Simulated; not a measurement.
# Ba2S6Ta2, PBE: a self-consistent calculation at fixed positions

Program: an electronic-structure code (development build), plane waves with its own PAW datasets. The cell is strained, with displaced atoms. It was generated, and needn't be a real material.

## Input

Lengths are in Å, energies in eV and positions fractional. Keys for the starting density, mixing and convergence are left out.

```yaml
crystal:
  lattice:
    - [6.742101, -0.013875, 0.007259]
    - [-3.383066, 5.910783, 0.010691]
    - [0.00609, 0.013874, 5.69165]
  atoms:
    - { symbol: Ba, position: [0.326912, 0.657904, 0.71724] }
    - { symbol: Ba, position: [0.678506, 0.344786, 0.234093] }
    - { symbol: S, position: [0.186434, 0.341754, 0.226325] }
    - { symbol: S, position: [0.832795, 0.133285, 0.732406] }
    - { symbol: S, position: [0.654249, 0.79898, 0.237438] }
    - { symbol: S, position: [0.832055, 0.658088, 0.776341] }
    - { symbol: S, position: [0.194362, 0.842471, 0.252219] }
    - { symbol: S, position: [0.320526, 0.181872, 0.757188] }
    - { symbol: Ta, position: [0.997036, 0.000942, 0.994327] }
    - { symbol: Ta, position: [0.01544, 0.015742, 0.493505] }
kpoints:
  mp_grid: { grid: [3, 3, 3], shift: [0.5, 0.5, 0.5] }
magnetization:
  spin_polarized: false
scf:
  occupations: { method: fermi_dirac }
  lower_state_search: "off"
hamiltonian:
  pseudopotentials: { kind: paw }
  xc: pbe
basis:
  ecutwfc: 420
```

## Result

- Free energy: -37189.7650 eV per cell, -3718.9765 eV per atom (its zero depends on the PAW datasets)
- Energy extrapolated to zero smearing: -37189.7110 eV per cell
- Valence electrons: 82
- k-points at the start of the run: 14
- Spin: not polarised

Electrons near each atom are the smooth valence density's integral over a sphere (radii in Å: Ba 1.40, S 1.32, Ta 1.40). The spheres may overlap, only waves up to 11 Å⁻¹ are summed, and the values aren't ionic charges.

| Atom | Electrons |
|---|---|
| Ba 1 | 7.32 |
| Ba 2 | 7.32 |
| S 3 | 5.50 |
| S 4 | 5.72 |
| S 5 | 5.44 |
| S 6 | 5.46 |
| S 7 | 5.44 |
| S 8 | 5.62 |
| Ta 9 | 11.65 |
| Ta 10 | 11.53 |

Long-wave Fourier components of the smooth valence density, as its integral over the cell times exp(-iG·r), in electrons:

| h k l | d, Å | Re | Im |
|---|---|---|---|
| 0 1 0 | 5.904 | 17.3 | -0.28 |
| 1 -1 0 | 5.865 | 20.8 | 0.85 |
| 1 0 0 | 5.845 | 18.2 | -1.72 |
| 0 0 1 | 5.692 | 0.79 | -0.23 |
| 0 1 1 | 4.107 | -2.22 | 0.87 |
| 0 1 -1 | 4.088 | 1.21 | -1.01 |
| 1 0 1 | 4.086 | 2.40 | 3.65 |
| 1 -1 -1 | 4.086 | 4.52 | -2.54 |
| 1 -1 1 | 4.083 | -1.76 | -0.63 |
| 1 0 -1 | 4.069 | -1.61 | 0.88 |
| 1 -2 0 | 3.405 | 16.7 | 2.69 |
| 1 1 0 | 3.393 | 16.6 | -2.19 |
| 2 -1 0 | 3.371 | 16.8 | -0.36 |
| 0 2 0 | 2.952 | 2.99 | -2.08 |

This state isn't known to be the ground state.
